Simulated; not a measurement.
# Mn2CO6, PBE: a self-consistent calculation at fixed positions

Program: an electronic-structure code (development build), plane waves with its own PAW datasets. The cell is a crystal's, with a point defect. It was generated, and needn't be a real material.

## Input

Lengths are in Å, energies in eV and positions fractional. Keys for the starting density, mixing and convergence are left out.

```yaml
crystal:
  lattice:
    - [5.015832, -0.065958, -0.083049]
    - [-2.565037, 4.047325, -0.059939]
    - [-0.052641, -2.804212, 5.48947]
  atoms:
    - { symbol: Mn, position: [0.019412, 0.008556, 0.988445] }
    - { symbol: Mn, position: [0.497569, 0.005636, 0.510444] }
    - { symbol: C, position: [0.727329, 0.495234, 0.25529] }
    - { symbol: O, position: [0.526314, 0.505146, 0.737368] }
    - { symbol: O, position: [0.241215, 0.749102, 0.748907] }
    - { symbol: O, position: [0.989545, 0.240411, 0.757047] }
    - { symbol: O, position: [0.499765, 0.500025, 0.233364] }
    - { symbol: O, position: [0.743282, 0.224583, 0.255579] }
    - { symbol: O, position: [0.019949, 0.783179, 0.253176] }
kpoints:
  mp_grid: { grid: [5, 5, 4], shift: [0.5, 0.5, 0.0] }
magnetization:
  spin_polarized: false
scf:
  occupations: { method: fermi_dirac }
  lower_state_search: "off"
hamiltonian:
  pseudopotentials: { kind: paw }
  xc: pbe
basis:
  ecutwfc: 420
```

## Result

- Free energy: -11440.2890 eV per cell, -1271.1432 eV per atom (its zero depends on the PAW datasets)
- Energy extrapolated to zero smearing: -11440.0358 eV per cell
- Valence electrons: 70
- k-points at the start of the run: 51
- Spin: not polarised

Electrons near each atom are the smooth valence density's integral over a sphere (radii in Å: Mn 1.40, C 1.06, O 0.95). The spheres may overlap, only waves up to 11 Å⁻¹ are summed, and the values aren't ionic charges.

| Atom | Electrons |
|---|---|
| Mn 1 | 13.93 |
| Mn 2 | 13.85 |
| C 3 | 6.03 |
| O 4 | 5.32 |
| O 5 | 5.29 |
| O 6 | 5.30 |
| O 7 | 6.13 |
| O 8 | 5.81 |
| O 9 | 5.79 |

Long-wave Fourier components of the smooth valence density, as its integral over the cell times exp(-iG·r), in electrons:

| h k l | d, Å | Re | Im |
|---|---|---|---|
| 0 0 1 | 5.415 | -0.07 | -1.21 |
| 1 -1 0 | 4.165 | 0.66 | -4.45 |
| 1 0 0 | 4.011 | -0.35 | 1.53 |
| 0 1 -1 | 3.938 | 0.13 | -2.96 |
| 1 0 -1 | 3.814 | 12.2 | -2.42 |
| 1 -1 1 | 3.800 | 12.4 | -0.40 |
| 0 1 0 | 3.527 | 12.4 | -0.95 |
| 1 -1 -1 | 2.959 | 29.6 | 0.77 |
| 0 1 -2 | 2.927 | 27.8 | -2.70 |
| 1 0 1 | 2.842 | 28.4 | -0.46 |
| 0 0 2 | 2.707 | -6.98 | -0.49 |
| 1 0 -2 | 2.640 | 0.25 | -8.17 |
| 1 -1 2 | 2.590 | -0.64 | 1.95 |
| 2 -1 0 | 2.506 | 10.9 | 0.21 |

This state isn't known to be the ground state.
